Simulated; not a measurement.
# Se4Cl4Tl6, a composed functional: a self-consistent calculation at fixed positions

Program: an electronic-structure code (development build), plane waves with its own PAW datasets. The cell is a known structure type with other elements put in, at an estimated volume. It was generated, and needn't be a real material.

## Input

Lengths are in Å, energies in eV and positions fractional. Keys for the starting density, mixing and convergence are left out.

```yaml
crystal:
  lattice:
    - [-4.608442, 4.608442, 4.608442]
    - [4.608442, -4.608442, 4.608442]
    - [4.608442, 4.608442, -4.608442]
  atoms:
    - { symbol: Se, position: [0.548, 0.548, 0.548] }
    - { symbol: Se, position: [0.5, 0.0, 0.952] }
    - { symbol: Se, position: [0.952, 0.5, 0.0] }
    - { symbol: Se, position: [0.0, 0.952, 0.5] }
    - { symbol: Cl, position: [0.028, 0.028, 0.028] }
    - { symbol: Cl, position: [0.5, 0.0, 0.472] }
    - { symbol: Cl, position: [0.472, 0.5, 0.0] }
    - { symbol: Cl, position: [0.0, 0.472, 0.5] }
    - { symbol: Tl, position: [0.25, 0.555, 0.305] }
    - { symbol: Tl, position: [0.75, 0.945, 0.195] }
    - { symbol: Tl, position: [0.305, 0.25, 0.555] }
    - { symbol: Tl, position: [0.195, 0.75, 0.945] }
    - { symbol: Tl, position: [0.555, 0.305, 0.25] }
    - { symbol: Tl, position: [0.945, 0.195, 0.75] }
kpoints:
  mp_grid: { grid: [3, 3, 3], shift: [0.0, 0.0, 0.0] }
magnetization:
  spin_polarized: false
scf:
  occupations: { method: cold, width: 0.0114 }
  lower_state_search: "off"
hamiltonian:
  pseudopotentials: { kind: paw }
  xc: { exchange: { b88: 0.53, rpw86: 0.47 }, correlation: lda }
basis:
  ecutwfc: 420
```

## Result

- Free energy: -96154.2305 eV per cell, -6868.1593 eV per atom (its zero depends on the PAW datasets)
- Energy extrapolated to zero smearing: -96154.2306 eV per cell
- Valence electrons: 170
- k-points at the start of the run: 4
- Spin: not polarised

Electrons near each atom are the smooth valence density's integral over a sphere (radii in Å: Se 1.40, Cl 1.28, Tl 1.40). The spheres may overlap, only waves up to 11 Å⁻¹ are summed, and the values aren't ionic charges.

| Atom | Electrons |
|---|---|
| Se 1 | 15.11 |
| Se 2 | 15.11 |
| Se 3 | 15.11 |
| Se 4 | 15.11 |
| Cl 5 | 6.22 |
| Cl 6 | 6.22 |
| Cl 7 | 6.22 |
| Cl 8 | 6.22 |
| Tl 9 | 11.36 |
| Tl 10 | 11.36 |
| Tl 11 | 11.36 |
| Tl 12 | 11.36 |
| Tl 13 | 11.36 |
| Tl 14 | 11.36 |

Long-wave Fourier components of the smooth valence density, as its integral over the cell times exp(-iG·r), in electrons:

| h k l | d, Å | Re | Im |
|---|---|---|---|
| 0 0 1 | 6.517 | 0.00 | -6.72 |
| 0 1 0 | 6.517 | 0.00 | -6.72 |
| 0 1 -1 | 6.517 | 0.00 | 6.72 |
| 1 0 0 | 6.517 | 0.00 | -6.72 |
| 1 0 -1 | 6.517 | 0.00 | -6.72 |
| 1 -1 0 | 6.517 | 0.00 | 6.72 |
| 1 1 -1 | 4.608 | -45.0 | 0.00 |
| 1 -1 1 | 4.608 | -45.0 | 0.00 |
| 1 -1 -1 | 4.608 | -45.0 | 0.00 |
| 0 1 1 | 3.763 | 8.27 | 13.0 |
| 0 1 -2 | 3.763 | 8.27 | 13.0 |
| 0 2 -1 | 3.763 | -8.27 | 13.0 |
| 1 0 1 | 3.763 | 8.27 | 13.0 |
| 1 0 -2 | 3.763 | -8.27 | -13.0 |

This state isn't known to be the ground state.
